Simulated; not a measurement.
# InNd3, PBE +U: a self-consistent calculation at fixed positions

Program: an electronic-structure code (development build), plane waves with its own PAW datasets. The cell is strained, with displaced atoms. It was generated, and needn't be a real material.

## Input

Lengths are in Å, energies in eV and positions fractional. Keys for the starting density, mixing and convergence are left out.

```yaml
crystal:
  lattice:
    - [4.868123, -0.01673, -0.071667]
    - [-0.01673, 4.876555, -0.072083]
    - [-0.071667, -0.072083, 4.949251]
  atoms:
    - { symbol: In, position: [0.985683, 0.006845, 0.994138] }
    - { symbol: Nd, position: [0.015172, 0.521576, 0.443209] }
    - { symbol: Nd, position: [0.470251, 0.012715, 0.466642] }
    - { symbol: Nd, position: [0.53312, 0.507726, 0.008736] }
kpoints:
  mp_grid: { grid: [4, 4, 4], shift: [0.5, 0.5, 0.0] }
magnetization:
  spin_polarized: true
scf:
  occupations: { method: fermi_dirac }
hamiltonian:
  pseudopotentials: { kind: paw }
  xc: pbe
  hubbard:
    projectors: all-electron-ortho-atomic
    sites: [{ species: Nd, l: f, u_eff: 3.44 }]
basis:
  ecutwfc: 420
```

## Result

- Free energy: -27589.8881 eV per cell, -6897.4720 eV per atom (its zero depends on the PAW datasets)
- Energy extrapolated to zero smearing: -27589.8105 eV per cell
- Valence electrons: 55
- k-points at the start of the run: 32
- Spin: collinear
- Total spin moment of the cell: about 10.8 μB

Electrons near each atom are the smooth valence density's integral over a sphere (radii in Å: In 1.40, Nd 1.40). The spheres may overlap, only waves up to 11 Å⁻¹ are summed, and the values aren't ionic charges. The spin moments are the program's own, from other spheres that don't overlap.

| Atom | Electrons | Spin moment, μB |
|---|---|---|
| In 1 | 11.55 | -0.04 |
| Nd 2 | 11.62 | 3.32 |
| Nd 3 | 11.60 | 3.34 |
| Nd 4 | 11.61 | 3.31 |

Long-wave Fourier components of the smooth valence density, as its integral over the cell times exp(-iG·r), in electrons:

| h k l | d, Å | Re | Im |
|---|---|---|---|
| 0 0 1 | 4.946 | 1.11 | -5.92 |
| 0 1 0 | 4.875 | 0.33 | 0.61 |
| 1 0 0 | 4.867 | 0.58 | 0.18 |
| 0 1 -1 | 3.524 | 0.26 | -2.22 |
| 1 0 -1 | 3.521 | 1.75 | 4.85 |
| 1 -1 0 | 3.457 | 1.01 | -2.38 |
| 1 1 0 | 3.431 | 0.91 | -0.60 |
| 0 1 1 | 3.422 | 0.86 | 1.42 |
| 1 0 1 | 3.419 | 0.80 | 4.00 |
| 1 1 -1 | 2.876 | 24.4 | -5.17 |
| 1 -1 1 | 2.834 | 23.7 | 4.99 |
| 1 -1 -1 | 2.833 | 24.8 | -1.47 |
| 1 1 1 | 2.766 | 23.7 | 1.33 |
| 0 0 2 | 2.473 | 19.2 | 5.19 |

This state isn't known to be the ground state. An open f shell has many self-consistent states, and a run often ends in a higher one.
